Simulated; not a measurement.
# Ge4Co2, a composed functional: a self-consistent calculation at fixed positions

Program: an electronic-structure code (development build), plane waves with its own PAW datasets. The cell is a known structure type with other elements put in, at an estimated volume. It was generated, and needn't be a real material.

## Input

Lengths are in Å, energies in eV and positions fractional. Keys for the starting density, mixing and convergence are left out.

```yaml
crystal:
  lattice:
    - [-2.841901, 2.841901, 2.436489]
    - [2.841901, -2.841901, 2.436489]
    - [2.841901, 2.841901, -2.436489]
  atoms:
    - { symbol: Ge, position: [0.658, 0.158, 0.816] }
    - { symbol: Ge, position: [0.158, 0.342, 0.5] }
    - { symbol: Ge, position: [0.342, 0.842, 0.184] }
    - { symbol: Ge, position: [0.842, 0.658, 0.5] }
    - { symbol: Co, position: [0.25, 0.25, 0.0] }
    - { symbol: Co, position: [0.75, 0.75, 0.0] }
kpoints:
  mp_grid: { grid: [5, 5, 5], shift: [0.0, 0.0, 0.0] }
magnetization:
  spin_polarized: false
scf:
  occupations: { method: gaussian, width: 0.2835 }
  lower_state_search: "off"
hamiltonian:
  pseudopotentials: { kind: paw }
  xc:
    exchange: { pbe: { weight: 1.0, kappa: 1.256, mu: 0.1155 } }
    correlation: { pbe: { weight: 1.0, beta: 0.035 } }
basis:
  ecutwfc: 420
```

## Result

- Free energy: -27207.9639 eV per cell, -4534.6607 eV per atom (its zero depends on the PAW datasets)
- Energy extrapolated to zero smearing: -27207.9216 eV per cell
- Valence electrons: 90
- k-points at the start of the run: 18
- Spin: not polarised

Electrons near each atom are the smooth valence density's integral over a sphere (radii in Å: Ge 1.40, Co 1.39). The spheres may overlap, only waves up to 11 Å⁻¹ are summed, and the values aren't ionic charges.

| Atom | Electrons |
|---|---|
| Ge 1 | 13.25 |
| Ge 2 | 13.25 |
| Ge 3 | 13.25 |
| Ge 4 | 13.25 |
| Co 5 | 17.36 |
| Co 6 | 17.36 |

Long-wave Fourier components of the smooth valence density, as the integral over the cell of the density times exp(-iG·r), in electrons:

| h k l | d, Å | Re | Im |
|---|---|---|---|
| 0 0 1 | 4.019 | 15.3 | 0.00 |
| 1 -1 0 | 4.019 | 15.3 | 0.00 |
| 1 -1 1 | 2.842 | 9.58 | 0.00 |
| 1 -1 -1 | 2.842 | 9.58 | 0.00 |
| 1 1 -1 | 2.437 | 11.5 | 0.00 |
| 0 1 1 | 2.254 | 24.5 | 0.00 |
| 0 1 -2 | 2.254 | -24.5 | 0.00 |
| 1 0 1 | 2.254 | -24.5 | 0.00 |
| 1 0 -2 | 2.254 | 24.5 | 0.00 |
| 1 -2 0 | 2.254 | -24.5 | 0.00 |
| 1 -2 1 | 2.254 | 24.5 | 0.00 |
| 2 -1 0 | 2.254 | 24.5 | 0.00 |
| 2 -1 -1 | 2.254 | -24.5 | 0.00 |
| 2 0 -1 | 2.083 | -28.9 | 0.00 |

This state isn't known to be the ground state. Spin polarisation was switched off, and a magnetic state may lie much lower.
